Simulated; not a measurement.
# Si2Ir2Y, a composed functional: a self-consistent calculation at fixed positions

Program: an electronic-structure code (development build), plane waves with its own PAW datasets. The cell is a known structure type with other elements put in, then strained and with its atoms displaced. It was generated, and needn't be a real material.

## Input

Lengths are in Å, energies in eV and positions fractional. Keys for the starting density, mixing and convergence are left out.

```yaml
crystal:
  lattice:
    - [0.004718, 4.190234, 0.162742]
    - [3.991446, 0.004718, -0.169914]
    - [2.208433, 1.896004, -5.078428]
  atoms:
    - { symbol: Si, position: [0.371585, 0.370968, 0.252849] }
    - { symbol: Si, position: [0.611105, 0.626034, 0.758909] }
    - { symbol: Ir, position: [0.748867, 0.260844, 0.493631] }
    - { symbol: Ir, position: [0.250361, 0.75215, 0.502972] }
    - { symbol: "Y", position: [0.006078, 0.003503, 0.991243] }
kpoints:
  mp_grid: { grid: [5, 5, 4], shift: [0.5, 0.0, 0.5] }
magnetization:
  spin_polarized: false
scf:
  occupations: { method: fermi_dirac }
  lower_state_search: "off"
hamiltonian:
  pseudopotentials: { kind: paw }
  xc:
    exchange: { pbe: { weight: 1.0, kappa: 0.506, mu: 0.1282 } }
    correlation: lda
basis:
  ecutwfc: 420
```

## Result

- Free energy: -28854.0014 eV per cell, -5770.8003 eV per atom (its zero depends on the PAW datasets)
- Energy extrapolated to zero smearing: -28853.9752 eV per cell
- Valence electrons: 53
- k-points at the start of the run: 50
- Spin: not polarised

Electrons near each atom are the smooth valence density's integral over a sphere (radii in Å: Si 1.40, Ir 1.40, Y 1.40). The spheres may overlap, only waves up to 11 Å⁻¹ are summed, and the values aren't ionic charges.

| Atom | Electrons |
|---|---|
| Si 1 | 4.10 |
| Si 2 | 3.98 |
| Ir 3 | 16.28 |
| Ir 4 | 16.31 |
| Y 5 | 8.88 |

Long-wave Fourier components of the smooth valence density, as its integral over the cell times exp(-iG·r), in electrons:

| h k l | d, Å | Re | Im |
|---|---|---|---|
| 0 0 1 | 5.050 | -19.7 | 0.14 |
| 1 0 0 | 3.975 | 3.90 | -0.42 |
| 0 1 1 | 3.815 | 3.89 | 0.30 |
| 1 0 1 | 3.760 | 4.90 | 0.08 |
| 0 1 0 | 3.602 | 3.37 | -0.13 |
| 1 1 1 | 2.893 | -12.3 | 0.58 |
| 1 -1 0 | 2.873 | -12.3 | -0.82 |
| 1 0 -1 | 2.729 | 5.34 | -0.34 |
| 0 1 2 | 2.684 | 6.14 | 0.33 |
| 1 -1 -1 | 2.630 | 21.8 | 0.26 |
| 1 0 2 | 2.527 | 3.95 | 0.26 |
| 0 0 2 | 2.525 | 19.1 | 0.91 |
| 1 1 2 | 2.518 | 20.5 | -0.08 |
| 1 1 0 | 2.503 | 20.3 | -0.87 |

This state isn't known to be the ground state.
